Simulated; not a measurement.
# SrSn2Hg2, LDA: a self-consistent calculation at fixed positions

Program: an electronic-structure code (development build), plane waves with its own PAW datasets. The cell is a known structure type with other elements put in, then strained and with its atoms displaced. It was generated, and needn't be a real material.

## Input

Lengths are in Å, energies in eV and positions fractional. Keys for the starting density, mixing and convergence are left out.

```yaml
crystal:
  lattice:
    - [0.00673, 4.836843, 0.002024]
    - [4.823239, 0.00673, -0.007503]
    - [2.424407, 2.419245, -6.077739]
  atoms:
    - { symbol: Sr, position: [0.975682, 0.998461, 0.012669] }
    - { symbol: Sn, position: [0.383576, 0.326313, 0.272277] }
    - { symbol: Sn, position: [0.573179, 0.62162, 0.791989] }
    - { symbol: Hg, position: [0.667819, 0.213059, 0.514273] }
    - { symbol: Hg, position: [0.224597, 0.748714, 0.505107] }
kpoints:
  mp_grid: { grid: [4, 4, 3], shift: [0.0, 0.0, 0.0] }
magnetization:
  spin_polarized: false
scf:
  occupations: { method: tetrahedron }
  lower_state_search: "off"
hamiltonian:
  pseudopotentials: { kind: paw }
  xc: lda
basis:
  ecutwfc: 420
```

## Result

- Free energy: -42249.2463 eV per cell, -8449.8493 eV per atom (its zero depends on the PAW datasets)
- Valence electrons: 78
- k-points at the start of the run: 26
- Spin: not polarised

Electrons near each atom are the smooth valence density's integral over a sphere (radii in Å: Sr 1.40, Sn 1.40, Hg 1.40). The spheres may overlap, only waves up to 11 Å⁻¹ are summed, and the values aren't ionic charges.

| Atom | Electrons |
|---|---|
| Sr 1 | 7.95 |
| Sn 2 | 12.47 |
| Sn 3 | 12.29 |
| Hg 4 | 18.76 |
| Hg 5 | 18.68 |

Long-wave Fourier components of the smooth valence density, as its integral over the cell times exp(-iG·r), in electrons:

| h k l | d, Å | Re | Im |
|---|---|---|---|
| 0 0 1 | 6.075 | -26.0 | 1.24 |
| 1 0 0 | 4.495 | -16.4 | -3.29 |
| 1 0 1 | 4.492 | -1.92 | 2.65 |
| 0 1 1 | 4.488 | -14.0 | 0.05 |
| 0 1 0 | 4.478 | -2.55 | -1.60 |
| 1 1 1 | 3.420 | -1.38 | -8.14 |
| 1 -1 0 | 3.411 | -4.65 | -5.67 |
| 1 0 -1 | 3.107 | 17.5 | 5.98 |
| 0 1 2 | 3.106 | 14.2 | -2.68 |
| 1 0 2 | 3.104 | 13.9 | -4.03 |
| 0 1 -1 | 3.097 | 13.1 | 4.33 |
| 0 0 2 | 3.038 | 14.5 | 2.68 |
| 1 1 2 | 2.982 | 28.6 | 7.86 |
| 1 1 0 | 2.978 | 26.5 | 11.5 |

This state isn't known to be the ground state.
